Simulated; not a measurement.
# TbLi3O8, a composed functional: a self-consistent calculation at fixed positions

Program: an electronic-structure code (development build), plane waves with its own PAW datasets. The cell is a crystal's, with a point defect. It was generated, and needn't be a real material.

## Input

Lengths are in Å, energies in eV and positions fractional. Keys for the starting density, mixing and convergence are left out.

```yaml
crystal:
  lattice:
    - [-2.460852, 2.438291, 4.840145]
    - [2.758313, -2.65665, 5.098056]
    - [2.458947, 2.396836, 0.019775]
  atoms:
    - { symbol: Tb, position: [0.998258, 0.009851, 0.020164] }
    - { symbol: Li, position: [0.004934, 0.489291, 0.462877] }
    - { symbol: Li, position: [0.488993, 0.00769, 0.509744] }
    - { symbol: Li, position: [0.501518, 0.516335, 0.993765] }
    - { symbol: O, position: [0.131944, 0.114367, 0.481586] }
    - { symbol: O, position: [0.103622, 0.64335, 0.966519] }
    - { symbol: O, position: [0.630017, 0.127192, 0.999784] }
    - { symbol: O, position: [0.630146, 0.626849, 0.500055] }
    - { symbol: O, position: [0.372435, 0.372003, 0.536661] }
    - { symbol: O, position: [0.356357, 0.867269, 0.984477] }
    - { symbol: O, position: [0.892639, 0.371422, 0.005668] }
    - { symbol: O, position: [0.886476, 0.852124, 0.502664] }
kpoints:
  mp_grid: { grid: [3, 3, 5], shift: [0.0, 0.5, 0.5] }
magnetization:
  spin_polarized: false
scf:
  occupations: { method: fermi_dirac }
  lower_state_search: "off"
hamiltonian:
  pseudopotentials: { kind: paw }
  xc:
    exchange: { pbe: { weight: 1.0, kappa: 0.56, mu: 0.1029 } }
    correlation: pbe
total_charge: 2
basis:
  ecutwfc: 420
```

## Result

- Free energy: -14850.2665 eV per cell, -1237.5222 eV per atom (its zero depends on the PAW datasets)
- Energy extrapolated to zero smearing: -14849.9087 eV per cell
- Valence electrons: 74
- k-points at the start of the run: 23
- Spin: not polarised

Electrons near each atom are the smooth valence density's integral over a sphere (radii in Å: Tb 1.40, Li 1.40, O 0.95). The spheres may overlap, only waves up to 11 Å⁻¹ are summed, and the values aren't ionic charges.

| Atom | Electrons |
|---|---|
| Tb 1 | 17.55 |
| Li 2 | 3.31 |
| Li 3 | 3.11 |
| Li 4 | 3.09 |
| O 5 | 5.42 |
| O 6 | 5.16 |
| O 7 | 5.23 |
| O 8 | 5.07 |
| O 9 | 5.07 |
| O 10 | 5.26 |
| O 11 | 5.21 |
| O 12 | 5.30 |

Long-wave Fourier components of the smooth valence density, as its integral over the cell times exp(-iG·r), in electrons:

| h k l | d, Å | Re | Im |
|---|---|---|---|
| 0 1 0 | 6.079 | 13.8 | 0.16 |
| 1 0 0 | 5.676 | 15.3 | -0.64 |
| 1 1 0 | 4.959 | 12.7 | -1.15 |
| 1 -1 0 | 3.639 | 11.1 | -1.34 |
| 0 0 1 | 3.433 | 10.7 | -0.04 |
| 1 2 0 | 3.095 | 10.5 | -0.62 |
| 0 2 0 | 3.040 | 14.5 | -1.80 |
| 0 1 1 | 3.023 | 8.95 | -2.86 |
| 0 1 -1 | 2.956 | 10.6 | 1.42 |
| 1 0 -1 | 2.955 | 8.92 | 3.21 |
| 2 1 0 | 2.932 | 7.58 | -0.96 |
| 1 0 1 | 2.920 | 11.3 | -2.19 |
| 2 0 0 | 2.838 | 17.0 | 0.25 |
| 1 1 1 | 2.836 | 15.0 | -1.55 |

This state isn't known to be the ground state.
